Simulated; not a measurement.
# Pd, PBE: a self-consistent calculation at fixed positions

Program: an electronic-structure code (development build), plane waves with its own PAW datasets. The system is an isolated atom, molecule or cluster in a periodic box.

## Input

Lengths are in Å, energies in eV and positions fractional. Keys for the starting density, mixing and convergence are left out.

```yaml
crystal:
  lattice:
    - [11.850388, 0.0, 0.0]
    - [0.0, 11.570538, 0.0]
    - [0.0, 0.0, 9.828629]
  atoms:
    - { symbol: Pd, position: [0.198684, 0.029745, 0.253343] }
kpoints:
  mp_grid: { grid: [1, 1, 1], shift: [0.0, 0.0, 0.0] }
magnetization:
  spin_polarized: false
scf:
  occupations: { method: fermi_dirac }
  lower_state_search: "off"
hamiltonian:
  pseudopotentials: { kind: paw }
  xc: pbe
basis:
  ecutwfc: 420
```

## Result

- Free energy: -6969.1558 eV per cell, -6969.1558 eV per atom (its zero depends on the PAW datasets)
- Energy extrapolated to zero smearing: -6969.1195 eV per cell
- Valence electrons: 18
- k-points at the start of the run: 1
- Spin: not polarised

Electrons near each atom are the smooth valence density's integral over a sphere (radii in Å: Pd 1.40). The spheres may overlap, only waves up to 11 Å⁻¹ are summed, and the values aren't ionic charges.

| Atom | Electrons |
|---|---|
| Pd 1 | 16.98 |

Long-wave Fourier components of the smooth valence density, as its integral over the cell times exp(-iG·r), in electrons:

| h k l | d, Å | Re | Im |
|---|---|---|---|
| 1 0 0 | 11.850 | 5.53 | -16.6 |
| 0 1 0 | 11.570 | 17.1 | -3.24 |
| 0 0 1 | 9.829 | -0.36 | -17.2 |
| 1 1 0 | 8.279 | 2.29 | -16.8 |
| 1 -1 0 | 8.279 | 8.25 | -14.8 |
| 1 0 1 | 7.565 | -16.0 | -4.96 |
| 1 0 -1 | 7.565 | 15.7 | 5.63 |
| 0 1 1 | 7.491 | -3.44 | -16.3 |
| 0 1 -1 | 7.491 | 2.76 | 16.5 |
| 1 1 1 | 6.332 | -16.1 | -1.85 |
| 1 1 -1 | 6.332 | 16.0 | 2.53 |
| 1 -1 1 | 6.332 | -14.3 | -7.61 |
| 1 -1 -1 | 6.332 | 14.0 | 8.21 |
| 2 0 0 | 5.925 | -12.8 | -9.61 |

This state isn't known to be the ground state.
